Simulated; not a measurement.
# Ag2Ni2O6, r2SCAN: a self-consistent calculation at fixed positions

Program: an electronic-structure code (development build), plane waves with its own PAW datasets. The cell is a known structure type with other elements put in, then strained and with its atoms displaced. It was generated, and needn't be a real material.

## Input

Lengths are in Å, energies in eV and positions fractional. Keys for the starting density, mixing and convergence are left out.

```yaml
crystal:
  lattice:
    - [2.533742, 1.488064, 4.147133]
    - [-2.635701, 1.480783, 4.213447]
    - [-0.057284, -3.013766, 4.196489]
  atoms:
    - { symbol: Ag, position: [0.257021, 0.248869, 0.271975] }
    - { symbol: Ag, position: [0.731295, 0.760615, 0.784898] }
    - { symbol: Ni, position: [0.990354, 0.028329, 0.98057] }
    - { symbol: Ni, position: [0.51912, 0.508011, 0.50642] }
    - { symbol: O, position: [0.682566, 0.802402, 0.287583] }
    - { symbol: O, position: [0.280382, 0.701704, 0.783852] }
    - { symbol: O, position: [0.816521, 0.237633, 0.700242] }
    - { symbol: O, position: [0.304429, 0.176719, 0.781334] }
    - { symbol: O, position: [0.761318, 0.292534, 0.184794] }
    - { symbol: O, position: [0.175545, 0.721361, 0.327963] }
kpoints:
  mp_grid: { grid: [4, 4, 4], shift: [0.0, 0.0, 0.0] }
magnetization:
  spin_polarized: false
scf:
  occupations: { method: tetrahedron }
  lower_state_search: "off"
hamiltonian:
  pseudopotentials: { kind: paw }
  xc: r2scan
basis:
  ecutwfc: 500
```

## Result

- Free energy: -30295.7435 eV per cell, -3029.5744 eV per atom (its zero depends on the PAW datasets)
- Valence electrons: 110
- k-points at the start of the run: 36
- Spin: not polarised

Electrons near each atom are the smooth valence density's integral over a sphere (radii in Å: Ag 1.40, Ni 1.38, O 0.95). The spheres may overlap, only waves up to 11 Å⁻¹ are summed, and the values aren't ionic charges.

| Atom | Electrons |
|---|---|
| Ag 1 | 17.90 |
| Ag 2 | 17.94 |
| Ni 3 | 19.69 |
| Ni 4 | 19.32 |
| O 5 | 5.69 |
| O 6 | 5.65 |
| O 7 | 5.80 |
| O 8 | 5.66 |
| O 9 | 5.66 |
| O 10 | 5.55 |

Long-wave Fourier components of the smooth valence density, as its integral over the cell times exp(-iG·r), in electrons:

| h k l | d, Å | Re | Im |
|---|---|---|---|
| 0 0 1 | 4.244 | 0.03 | 2.95 |
| 0 1 0 | 4.241 | 1.42 | -1.83 |
| 1 0 0 | 4.191 | -2.41 | 2.66 |
| 1 1 1 | 4.185 | 2.59 | 3.23 |
| 0 1 1 | 3.695 | 9.43 | 1.63 |
| 1 1 0 | 3.644 | 8.51 | -5.15 |
| 1 0 1 | 3.613 | 8.77 | 3.04 |
| 1 0 -1 | 2.597 | 37.2 | 3.46 |
| 1 2 1 | 2.592 | 38.8 | -8.07 |
| 0 1 -1 | 2.591 | 38.9 | -4.60 |
| 1 -1 0 | 2.584 | 37.6 | 5.34 |
| 1 1 2 | 2.583 | 37.8 | -12.2 |
| 2 1 1 | 2.541 | 39.2 | -7.36 |
| 0 1 2 | 2.225 | -11.6 | 3.92 |

This state isn't known to be the ground state.
